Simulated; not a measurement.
# H4Rb4Ce2, PBE: a self-consistent calculation at fixed positions

Program: an electronic-structure code (development build), plane waves with its own PAW datasets. The cell is a known structure type with other elements put in, at an estimated volume. It was generated, and needn't be a real material.

## Input

Lengths are in Å, energies in eV and positions fractional. Keys for the starting density, mixing and convergence are left out.

```yaml
crystal:
  lattice:
    - [0.0, 0.0, 6.415233]
    - [7.03053, 0.0, 0.0]
    - [3.515265, 6.6807, -3.207616]
  atoms:
    - { symbol: H, position: [0.8948, 0.2984, 0.7896] }
    - { symbol: H, position: [0.1052, 0.7016, 0.2104] }
    - { symbol: H, position: [0.6052, 0.088, 0.2104] }
    - { symbol: H, position: [0.3948, 0.912, 0.7896] }
    - { symbol: Rb, position: [0.1451, 0.1845, 0.2902] }
    - { symbol: Rb, position: [0.8549, 0.8155, 0.7098] }
    - { symbol: Rb, position: [0.3549, 0.4747, 0.7098] }
    - { symbol: Rb, position: [0.6451, 0.5253, 0.2902] }
    - { symbol: Ce, position: [0.25, 0.0, 0.0] }
    - { symbol: Ce, position: [0.75, 0.0, 0.0] }
kpoints:
  mp_grid: { grid: [3, 3, 3], shift: [0.0, 0.0, 0.0] }
magnetization:
  spin_polarized: false
scf:
  occupations: { method: fermi_dirac }
  lower_state_search: "off"
hamiltonian:
  pseudopotentials: { kind: paw }
  xc: pbe
basis:
  ecutwfc: 420
```

## Result

- Free energy: -26280.8826 eV per cell, -2628.0883 eV per atom (its zero depends on the PAW datasets)
- Energy extrapolated to zero smearing: -26280.5078 eV per cell
- Valence electrons: 64
- k-points at the start of the run: 8
- Spin: not polarised

Electrons near each atom are the smooth valence density's integral over a sphere (radii in Å: H 0.66, Rb 1.40, Ce 1.40). The spheres may overlap, only waves up to 11 Å⁻¹ are summed, and the values aren't ionic charges.

| Atom | Electrons |
|---|---|
| H 1 | 0.58 |
| H 2 | 0.58 |
| H 3 | 0.58 |
| H 4 | 0.58 |
| Rb 5 | 7.47 |
| Rb 6 | 7.47 |
| Rb 7 | 7.47 |
| Rb 8 | 7.47 |
| Ce 9 | 9.48 |
| Ce 10 | 9.48 |

Long-wave Fourier components of the smooth valence density, as its integral over the cell times exp(-iG·r), in electrons:

| h k l | d, Å | Re | Im |
|---|---|---|---|
| 0 0 1 | 6.681 | 13.0 | 0.00 |
| 0 1 0 | 6.222 | 11.4 | 0.00 |
| 0 1 1 | 6.222 | 11.4 | 0.00 |
| 1 1 1 | 3.865 | -14.9 | 0.00 |
| 1 1 -1 | 3.865 | 14.9 | 0.00 |
| 1 -1 0 | 3.865 | 14.9 | 0.00 |
| 1 -1 -2 | 3.865 | -14.9 | 0.00 |
| 0 1 2 | 3.762 | 21.4 | 0.00 |
| 0 1 -1 | 3.762 | 21.4 | 0.00 |
| 0 2 1 | 3.515 | -1.27 | 0.00 |
| 0 0 2 | 3.340 | -8.09 | 0.00 |
| 2 0 -1 | 3.208 | 11.6 | 0.00 |
| 0 2 0 | 3.111 | 11.6 | 0.00 |
| 0 2 2 | 3.111 | 11.6 | 0.00 |

This state isn't known to be the ground state.
